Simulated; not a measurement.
# CsHgBr3, PBE: a self-consistent calculation at fixed positions

Program: an electronic-structure code (development build), plane waves with its own PAW datasets. The cell is disordered. It was generated, and needn't be a real material.

## Input

Lengths are in Å, energies in eV and positions fractional. Keys for the starting density, mixing and convergence are left out.

```yaml
crystal:
  lattice:
    - [6.537097, -0.784314, 0.858551]
    - [-0.063725, 5.448131, 0.66375]
    - [0.010051, 1.024527, 5.94836]
  atoms:
    - { symbol: Cs, position: [0.703462, 0.546555, 0.270663] }
    - { symbol: Hg, position: [0.305142, 0.668844, 0.758013] }
    - { symbol: Br, position: [0.517635, 0.133781, 0.895358] }
    - { symbol: Br, position: [0.104197, 0.150559, 0.123322] }
    - { symbol: Br, position: [0.979713, 0.028658, 0.642054] }
kpoints:
  mp_grid: { grid: [3, 4, 3], shift: [0.5, 0.5, 0.0] }
magnetization:
  spin_polarized: false
scf:
  occupations: { method: fermi_dirac }
  lower_state_search: "off"
hamiltonian:
  pseudopotentials: { kind: paw }
  xc: pbe
basis:
  ecutwfc: 420
```

## Result

- Free energy: -27836.5437 eV per cell, -5567.3087 eV per atom (its zero depends on the PAW datasets)
- Energy extrapolated to zero smearing: -27836.4709 eV per cell
- Valence electrons: 50
- k-points at the start of the run: 18
- Spin: not polarised

Electrons near each atom are the smooth valence density's integral over a sphere (radii in Å: Cs 1.40, Hg 1.40, Br 1.40). The spheres may overlap, only waves up to 11 Å⁻¹ are summed, and the values aren't ionic charges.

| Atom | Electrons |
|---|---|
| Cs 1 | 6.67 |
| Hg 2 | 18.42 |
| Br 3 | 5.95 |
| Br 4 | 5.91 |
| Br 5 | 5.90 |

Long-wave Fourier components of the smooth valence density, as its integral over the cell times exp(-iG·r), in electrons:

| h k l | d, Å | Re | Im |
|---|---|---|---|
| 1 0 0 | 6.524 | -3.40 | -12.4 |
| 0 0 1 | 5.717 | 4.92 | 14.9 |
| 0 1 0 | 5.196 | -2.10 | 7.23 |
| 1 0 1 | 4.656 | 13.2 | -9.33 |
| 0 1 1 | 4.603 | -10.5 | -3.68 |
| 1 -1 0 | 4.403 | -2.11 | 7.30 |
| 1 0 -1 | 4.014 | -19.8 | 2.44 |
| 1 1 0 | 3.794 | 16.0 | -2.90 |
| 1 -1 -1 | 3.787 | 10.3 | 12.5 |
| 1 1 1 | 3.736 | -14.8 | 16.7 |
| 0 1 -1 | 3.369 | 12.0 | -2.61 |
| 2 0 0 | 3.262 | -5.98 | 3.55 |
| 1 -1 1 | 3.250 | -14.1 | -12.6 |
| 2 0 1 | 3.034 | -11.0 | -6.09 |

This state isn't known to be the ground state.
